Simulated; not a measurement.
# BrO3K, ωPBEh: a self-consistent calculation at fixed positions

Program: an electronic-structure code (development build), plane waves with its own PAW datasets. The cell is a known structure type with other elements put in, then strained and with its atoms displaced. It was generated, and needn't be a real material.

## Input

Lengths are in Å, energies in eV and positions fractional. Keys for the starting density, mixing and convergence are left out.

```yaml
crystal:
  lattice:
    - [3.012069, 1.697831, 2.561262]
    - [-2.99356, 1.797794, 2.469792]
    - [0.095825, -3.425448, 2.466899]
  atoms:
    - { symbol: Br, position: [0.487364, 0.507251, 0.503433] }
    - { symbol: O, position: [0.54993, 0.103566, 0.546364] }
    - { symbol: O, position: [0.555701, 0.555434, 0.122394] }
    - { symbol: O, position: [0.103723, 0.549191, 0.554412] }
    - { symbol: K, position: [0.007602, 0.020654, 0.006706] }
kpoints:
  mp_grid: { grid: [3, 3, 3], shift: [0, 0, 0] }
magnetization:
  spin_polarized: false
scf:
  occupations: { method: fermi_dirac }
hamiltonian:
  pseudopotentials: { kind: paw }
  xc: wpbeh
basis:
  ecutwfc: 420
```

## Result

The hybrid ran on the mesh above. Its free energy and density were then corrected to a 4×4×4 mesh, by adding the change that a PBE run showed between the two meshes.

- Free energy: -6021.3402 eV per cell, -1204.2680 eV per atom (its zero depends on the PAW datasets)
- Valence electrons: 34
- k-points at the start of the run: 14
- Spin: not polarised

Electrons near each atom are the smooth valence density's integral over a sphere (radii in Å: Br 1.40, O 0.95, K 1.40). The spheres may overlap, only waves up to 11 Å⁻¹ are summed, and the values aren't ionic charges.

| Atom | Electrons |
|---|---|
| Br 1 | 7.97 |
| O 2 | 5.68 |
| O 3 | 5.79 |
| O 4 | 5.77 |
| K 5 | 7.83 |

Long-wave Fourier components of the smooth valence density, as the integral over the cell of the density times exp(-iG·r), in electrons:

| h k l | d, Å | Re | Im |
|---|---|---|---|
| 1 0 0 | 4.298 | -3.29 | -0.35 |
| 0 1 0 | 4.275 | -3.29 | -0.44 |
| 0 0 1 | 4.218 | -3.70 | -0.53 |
| 1 0 1 | 3.079 | 6.97 | 4.96 |
| 1 1 0 | 3.063 | 5.88 | 3.67 |
| 0 1 -1 | 3.034 | 3.68 | -0.60 |
| 1 -1 0 | 3.001 | 3.43 | 0.73 |
| 0 1 1 | 2.972 | 6.27 | 3.84 |
| 1 0 -1 | 2.946 | 3.42 | -0.33 |
| 1 -1 1 | 2.499 | 12.2 | -4.95 |
| 1 1 1 | 2.498 | 5.08 | -12.1 |
| 1 1 -1 | 2.459 | 12.4 | -4.94 |
| 1 -1 -1 | 2.394 | 11.9 | 5.00 |
| 2 0 0 | 2.149 | 10.4 | -7.60 |

This state isn't known to be the ground state.
